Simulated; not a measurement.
# Mg3ZnN8Bi8, r2SCAN: a self-consistent calculation at fixed positions

Program: an electronic-structure code (development build), plane waves with its own PAW datasets. The cell is a crystal's, with a point defect. It was generated, and needn't be a real material.

## Input

Lengths are in Å, energies in eV and positions fractional. Keys for the starting density, mixing and convergence are left out.

```yaml
crystal:
  lattice:
    - [5.462531, 3.06895, 0.019785]
    - [-3.621954, 6.103723, 0.008248]
    - [0.013481, 0.015982, 6.671392]
  atoms:
    - { symbol: Mg, position: [0.995537, 0.979354, 0.995528] }
    - { symbol: Mg, position: [0.00534, 0.497903, 0.993118] }
    - { symbol: Zn, position: [0.506155, 0.750512, 0.001698] }
    - { symbol: Mg, position: [0.501977, 0.247704, 0.026952] }
    - { symbol: "N", position: [0.15269, 0.249492, 0.267542] }
    - { symbol: "N", position: [0.165443, 0.746438, 0.286253] }
    - { symbol: "N", position: [0.664234, 0.018058, 0.267407] }
    - { symbol: "N", position: [0.664899, 0.501058, 0.291507] }
    - { symbol: "N", position: [0.342075, 0.495673, 0.717614] }
    - { symbol: "N", position: [0.342312, 0.010698, 0.734823] }
    - { symbol: "N", position: [0.824799, 0.244709, 0.715267] }
    - { symbol: "N", position: [0.828746, 0.759232, 0.72145] }
    - { symbol: Bi, position: [0.15528, 0.240872, 0.636143] }
    - { symbol: Bi, position: [0.160866, 0.73183, 0.609592] }
    - { symbol: Bi, position: [0.656892, 0.001982, 0.615535] }
    - { symbol: Bi, position: [0.648376, 0.501956, 0.615545] }
    - { symbol: Bi, position: [0.335645, 0.502645, 0.365014] }
    - { symbol: Bi, position: [0.343984, 0.997659, 0.370021] }
    - { symbol: Bi, position: [0.837008, 0.255659, 0.357508] }
    - { symbol: Bi, position: [0.837036, 0.744042, 0.394838] }
kpoints:
  mp_grid: { grid: [3, 3, 3], shift: [0.0, 0.0, 0.5] }
magnetization:
  spin_polarized: false
scf:
  occupations: { method: fermi_dirac }
  lower_state_search: "off"
hamiltonian:
  pseudopotentials: { kind: paw }
  xc: r2scan
basis:
  ecutwfc: 500
```

## Result

- Free energy: -111424.9647 eV per cell, -5571.2482 eV per atom (its zero depends on the PAW datasets)
- Energy extrapolated to zero smearing: -111424.8998 eV per cell
- Valence electrons: 202
- k-points at the start of the run: 14
- Spin: not polarised

Electrons near each atom are the smooth valence density's integral over a sphere (radii in Å: Mg 1.40, Zn 1.40, N 1.02, Bi 1.40). The spheres may overlap, only waves up to 11 Å⁻¹ are summed, and the values aren't ionic charges.

| Atom | Electrons |
|---|---|
| Mg 1 | 8.69 |
| Mg 2 | 8.73 |
| Zn 3 | 11.00 |
| Mg 4 | 8.75 |
| N 5 | 4.95 |
| N 6 | 5.07 |
| N 7 | 5.00 |
| N 8 | 5.12 |
| N 9 | 5.04 |
| N 10 | 4.92 |
| N 11 | 4.97 |
| N 12 | 4.99 |
| Bi 13 | 13.40 |
| Bi 14 | 13.54 |
| Bi 15 | 13.56 |
| Bi 16 | 13.61 |
| Bi 17 | 13.56 |
| Bi 18 | 13.45 |
| Bi 19 | 13.60 |
| Bi 20 | 13.62 |

Long-wave Fourier components of the smooth valence density, as its integral over the cell times exp(-iG·r), in electrons:

| h k l | d, Å | Re | Im |
|---|---|---|---|
| 0 1 0 | 7.096 | -1.29 | 2.49 |
| 0 0 1 | 6.671 | -41.6 | -2.92 |
| 1 0 0 | 6.264 | -3.58 | 0.84 |
| 0 1 1 | 4.866 | 0.28 | 0.17 |
| 0 1 -1 | 4.855 | 3.79 | -1.37 |
| 1 -1 0 | 4.752 | -1.29 | 2.69 |
| 1 1 0 | 4.642 | -0.45 | 0.14 |
| 1 0 1 | 4.580 | -1.11 | 0.63 |
| 1 0 -1 | 4.553 | -1.22 | -3.01 |
| 1 -1 1 | 3.876 | -0.69 | 6.65 |
| 1 -1 -1 | 3.865 | 1.86 | -1.31 |
| 1 1 1 | 3.821 | -0.76 | -4.41 |
| 1 1 -1 | 3.799 | -0.89 | 0.54 |
| 0 2 0 | 3.548 | -1.70 | -2.92 |

This state isn't known to be the ground state.
